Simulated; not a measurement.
# LuSn3, r2SCAN: a self-consistent calculation at fixed positions

Program: an electronic-structure code (development build), plane waves with its own PAW datasets. The cell is a known structure type with other elements put in, at an estimated volume. It was generated, and needn't be a real material.

## Input

Lengths are in Å, energies in eV and positions fractional. Keys for the starting density, mixing and convergence are left out.

```yaml
crystal:
  lattice:
    - [4.623437, 0.0, 0.0]
    - [0.0, 4.623437, 0.0]
    - [0.0, 0.0, 4.623437]
  atoms:
    - { symbol: Lu, position: [0.0, 0.0, 0.0] }
    - { symbol: Sn, position: [0.0, 0.5, 0.5] }
    - { symbol: Sn, position: [0.5, 0.0, 0.5] }
    - { symbol: Sn, position: [0.5, 0.5, 0.0] }
kpoints:
  mp_grid: { grid: [4, 4, 4], shift: [0.5, 0.5, 0.5] }
magnetization:
  spin_polarized: false
scf:
  occupations: { method: fermi_dirac }
  lower_state_search: "off"
hamiltonian:
  pseudopotentials: { kind: paw }
  xc: r2scan
basis:
  ecutwfc: 500
```

## Result

- Free energy: -32860.7385 eV per cell, -8215.1846 eV per atom (its zero depends on the PAW datasets)
- Energy extrapolated to zero smearing: -32860.6908 eV per cell
- Valence electrons: 67
- k-points at the start of the run: 4
- Spin: not polarised

Electrons near each atom are the smooth valence density's integral over a sphere (radii in Å: Lu 1.40, Sn 1.40). The spheres may overlap, only waves up to 11 Å⁻¹ are summed, and the values aren't ionic charges.

| Atom | Electrons |
|---|---|
| Lu 1 | 22.81 |
| Sn 2 | 12.27 |
| Sn 3 | 12.27 |
| Sn 4 | 12.27 |

Long-wave Fourier components of the smooth valence density, as its integral over the cell times exp(-iG·r), in electrons:

| h k l | d, Å | Re | Im |
|---|---|---|---|
| 0 0 1 | 4.623 | 9.94 | 0.00 |
| 0 1 0 | 4.623 | 9.94 | 0.00 |
| 1 0 0 | 4.623 | 9.94 | 0.00 |
| 0 1 1 | 3.269 | 9.13 | 0.00 |
| 0 1 -1 | 3.269 | 9.13 | 0.00 |
| 1 0 1 | 3.269 | 9.13 | 0.00 |
| 1 0 -1 | 3.269 | 9.13 | 0.00 |
| 1 1 0 | 3.269 | 9.13 | 0.00 |
| 1 -1 0 | 3.269 | 9.13 | 0.00 |
| 1 1 1 | 2.669 | 37.8 | 0.00 |
| 1 1 -1 | 2.669 | 37.8 | 0.00 |
| 1 -1 1 | 2.669 | 37.8 | 0.00 |
| 1 -1 -1 | 2.669 | 37.8 | 0.00 |
| 0 0 2 | 2.312 | 33.0 | 0.00 |

This state isn't known to be the ground state.
